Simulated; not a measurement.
# Cl4Ir2, r2SCAN: a self-consistent calculation at fixed positions

Program: an electronic-structure code (development build), plane waves with its own PAW datasets. The cell is a known structure type with other elements put in, at an estimated volume. It was generated, and needn't be a real material.

## Input

Lengths are in Å, energies in eV and positions fractional. Keys for the starting density, mixing and convergence are left out.

```yaml
crystal:
  lattice:
    - [6.041589, 0.0, 0.0]
    - [0.0, 6.041589, 0.0]
    - [0.0, 0.0, 4.006676]
  atoms:
    - { symbol: Cl, position: [0.30369, 0.30369, 0.0] }
    - { symbol: Cl, position: [0.19631, 0.80369, 0.5] }
    - { symbol: Cl, position: [0.69631, 0.69631, 0.0] }
    - { symbol: Cl, position: [0.80369, 0.19631, 0.5] }
    - { symbol: Ir, position: [0.0, 0.0, 0.0] }
    - { symbol: Ir, position: [0.5, 0.5, 0.5] }
kpoints:
  mp_grid: { grid: [3, 3, 5], shift: [0.5, 0.5, 0.0] }
magnetization:
  spin_polarized: false
scf:
  occupations: { method: fermi_dirac }
  lower_state_search: "off"
hamiltonian:
  pseudopotentials: { kind: paw }
  xc: r2scan
basis:
  ecutwfc: 500
```

## Result

- Free energy: -28231.0715 eV per cell, -4705.1786 eV per atom (its zero depends on the PAW datasets)
- Energy extrapolated to zero smearing: -28231.0116 eV per cell
- Valence electrons: 62
- k-points at the start of the run: 9
- Spin: not polarised

Electrons near each atom are the smooth valence density's integral over a sphere (radii in Å: Cl 1.28, Ir 1.40). The spheres may overlap, only waves up to 11 Å⁻¹ are summed, and the values aren't ionic charges.

| Atom | Electrons |
|---|---|
| Cl 1 | 6.15 |
| Cl 2 | 6.15 |
| Cl 3 | 6.15 |
| Cl 4 | 6.15 |
| Ir 5 | 15.50 |
| Ir 6 | 15.50 |

Long-wave Fourier components of the smooth valence density, as its integral over the cell times exp(-iG·r), in electrons:

| h k l | d, Å | Re | Im |
|---|---|---|---|
| 1 1 0 | 4.272 | 27.5 | 0.00 |
| 1 -1 0 | 4.272 | 27.5 | 0.00 |
| 0 1 1 | 3.339 | 16.5 | 0.00 |
| 0 1 -1 | 3.339 | 16.5 | 0.00 |
| 1 0 1 | 3.339 | 16.5 | 0.00 |
| 1 0 -1 | 3.339 | 16.5 | 0.00 |
| 0 2 0 | 3.021 | 9.24 | 0.00 |
| 2 0 0 | 3.021 | 9.24 | 0.00 |
| 1 1 1 | 2.922 | -11.8 | 0.00 |
| 1 1 -1 | 2.922 | -11.8 | 0.00 |
| 1 -1 1 | 2.922 | 11.8 | 0.00 |
| 1 -1 -1 | 2.922 | 11.8 | 0.00 |
| 1 2 0 | 2.702 | 6.87 | 0.00 |
| 1 -2 0 | 2.702 | -6.87 | 0.00 |

This state isn't known to be the ground state.
